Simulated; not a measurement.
# Al3Y3Ge2Ni, PBE: a self-consistent calculation at fixed positions

Program: an electronic-structure code (development build), plane waves with its own PAW datasets. The cell is strained, with displaced atoms. It was generated, and needn't be a real material.

## Input

Lengths are in Å, energies in eV and positions fractional. Keys for the starting density, mixing and convergence are left out.

```yaml
crystal:
  lattice:
    - [3.402918, 6.129477, 0.150857]
    - [-3.60971, 6.248868, 0.037986]
    - [0.067522, 0.065223, 4.218711]
  atoms:
    - { symbol: Al, position: [0.231872, 0.773577, 0.489396] }
    - { symbol: Al, position: [0.779482, 0.991428, 0.494918] }
    - { symbol: Al, position: [0.992826, 0.2269, 0.508425] }
    - { symbol: "Y", position: [0.588575, 0.400581, 0.010011] }
    - { symbol: "Y", position: [0.405273, 0.999498, 0.998989] }
    - { symbol: "Y", position: [0.999521, 0.605312, 0.994629] }
    - { symbol: Ge, position: [0.33117, 0.335085, 0.496985] }
    - { symbol: Ge, position: [0.664171, 0.654023, 0.512817] }
    - { symbol: Ni, position: [0.995842, 0.000828, 0.010609] }
kpoints:
  mp_grid: { grid: [3, 3, 4], shift: [0.0, 0.0, 0.0] }
magnetization:
  spin_polarized: false
scf:
  occupations: { method: gaussian, width: 0.1401 }
  lower_state_search: "off"
hamiltonian:
  pseudopotentials: { kind: paw }
  xc: pbe
basis:
  ecutwfc: 420
```

## Result

- Free energy: -27594.7736 eV per cell, -3066.0860 eV per atom (its zero depends on the PAW datasets)
- Energy extrapolated to zero smearing: -27594.7484 eV per cell
- Valence electrons: 88
- k-points at the start of the run: 19
- Spin: not polarised

Electrons near each atom are the smooth valence density's integral over a sphere (radii in Å: Al 1.40, Y 1.40, Ge 1.40, Ni 1.38). The spheres may overlap, only waves up to 11 Å⁻¹ are summed, and the values aren't ionic charges.

| Atom | Electrons |
|---|---|
| Al 1 | 2.09 |
| Al 2 | 2.08 |
| Al 3 | 2.06 |
| Y 4 | 8.93 |
| Y 5 | 8.89 |
| Y 6 | 8.91 |
| Ge 7 | 13.05 |
| Ge 8 | 13.06 |
| Ni 9 | 17.68 |

Long-wave Fourier components of the smooth valence density, as its integral over the cell times exp(-iG·r), in electrons:

| h k l | d, Å | Re | Im |
|---|---|---|---|
| 0 1 0 | 6.189 | 0.49 | -0.15 |
| 1 1 0 | 6.184 | 2.41 | 0.78 |
| 1 0 0 | 6.008 | 0.79 | 0.07 |
| 0 0 1 | 4.215 | 10.5 | -0.57 |
| 1 2 0 | 3.608 | 26.9 | -10.3 |
| 1 1 1 | 3.535 | 20.3 | -0.39 |
| 1 0 1 | 3.524 | 19.2 | -0.42 |
| 0 1 -1 | 3.506 | 22.2 | 1.70 |
| 1 -1 0 | 3.503 | 27.6 | -11.5 |
| 2 1 0 | 3.501 | 27.0 | 13.0 |
| 0 1 1 | 3.463 | 19.9 | -0.71 |
| 1 1 -1 | 3.433 | 18.2 | 3.32 |
| 1 0 -1 | 3.382 | 20.3 | 1.13 |
| 0 2 0 | 3.094 | 13.4 | -0.70 |

This state isn't known to be the ground state.
